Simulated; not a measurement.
# Cs2Cu4Cl6, r2SCAN: a self-consistent calculation at fixed positions

Program: an electronic-structure code (development build), plane waves with its own PAW datasets. The cell is strained, with displaced atoms. It was generated, and needn't be a real material.

## Input

Lengths are in Å, energies in eV and positions fractional. Keys for the starting density, mixing and convergence are left out.

```yaml
crystal:
  lattice:
    - [4.706913, 5.991959, -0.05066]
    - [4.702083, -5.988099, -0.008142]
    - [0.034635, 0.02001, -5.533063]
  atoms:
    - { symbol: Cs, position: [0.651454, 0.318041, 0.755601] }
    - { symbol: Cs, position: [0.311276, 0.668097, 0.208189] }
    - { symbol: Cu, position: [0.859086, 0.824561, 0.072799] }
    - { symbol: Cu, position: [0.163521, 0.151577, 0.506592] }
    - { symbol: Cu, position: [0.155324, 0.140466, 0.021842] }
    - { symbol: Cu, position: [0.85711, 0.866278, 0.504573] }
    - { symbol: Cl, position: [0.132681, 0.890024, 0.729582] }
    - { symbol: Cl, position: [0.88583, 0.103381, 0.228199] }
    - { symbol: Cl, position: [0.624148, 0.859685, 0.71586] }
    - { symbol: Cl, position: [0.406573, 0.165951, 0.222746] }
    - { symbol: Cl, position: [0.805858, 0.614106, 0.272162] }
    - { symbol: Cl, position: [0.173598, 0.419638, 0.798066] }
kpoints:
  mp_grid: { grid: [3, 3, 3], shift: [0.5, 0.0, 0.5] }
magnetization:
  spin_polarized: false
scf:
  occupations: { method: cold, width: 0.0326 }
  lower_state_search: "off"
hamiltonian:
  pseudopotentials: { kind: paw }
  xc: r2scan
basis:
  ecutwfc: 500
```

## Result

- Free energy: -44410.4151 eV per cell, -3700.8679 eV per atom (its zero depends on the PAW datasets)
- Energy extrapolated to zero smearing: -44410.4151 eV per cell
- Valence electrons: 136
- k-points at the start of the run: 14
- Spin: not polarised

Electrons near each atom are the smooth valence density's integral over a sphere (radii in Å: Cs 1.40, Cu 1.40, Cl 1.28). The spheres may overlap, only waves up to 11 Å⁻¹ are summed, and the values aren't ionic charges.

| Atom | Electrons |
|---|---|
| Cs 1 | 6.68 |
| Cs 2 | 6.69 |
| Cu 3 | 19.06 |
| Cu 4 | 18.39 |
| Cu 5 | 18.66 |
| Cu 6 | 18.93 |
| Cl 7 | 6.29 |
| Cl 8 | 6.35 |
| Cl 9 | 6.32 |
| Cl 10 | 6.31 |
| Cl 11 | 6.60 |
| Cl 12 | 6.24 |

Long-wave Fourier components of the smooth valence density, as its integral over the cell times exp(-iG·r), in electrons:

| h k l | d, Å | Re | Im |
|---|---|---|---|
| 1 0 0 | 7.402 | 39.4 | -2.38 |
| 0 1 0 | 7.397 | 42.2 | 1.37 |
| 1 -1 0 | 5.990 | 66.9 | -5.94 |
| 0 0 1 | 5.533 | 0.61 | -8.80 |
| 1 1 0 | 4.704 | -19.1 | 3.95 |
| 1 0 1 | 4.462 | 4.76 | -10.0 |
| 0 1 1 | 4.442 | -0.13 | -4.68 |
| 0 1 -1 | 4.419 | -10.5 | 2.68 |
| 1 0 -1 | 4.402 | -5.35 | 1.31 |
| 1 -1 1 | 4.079 | -6.50 | -11.9 |
| 1 -1 -1 | 4.050 | 0.19 | 7.77 |
| 2 0 0 | 3.701 | -28.3 | -0.01 |
| 0 2 0 | 3.698 | -22.2 | -2.45 |
| 2 -1 0 | 3.677 | 41.4 | -0.26 |

This state isn't known to be the ground state.
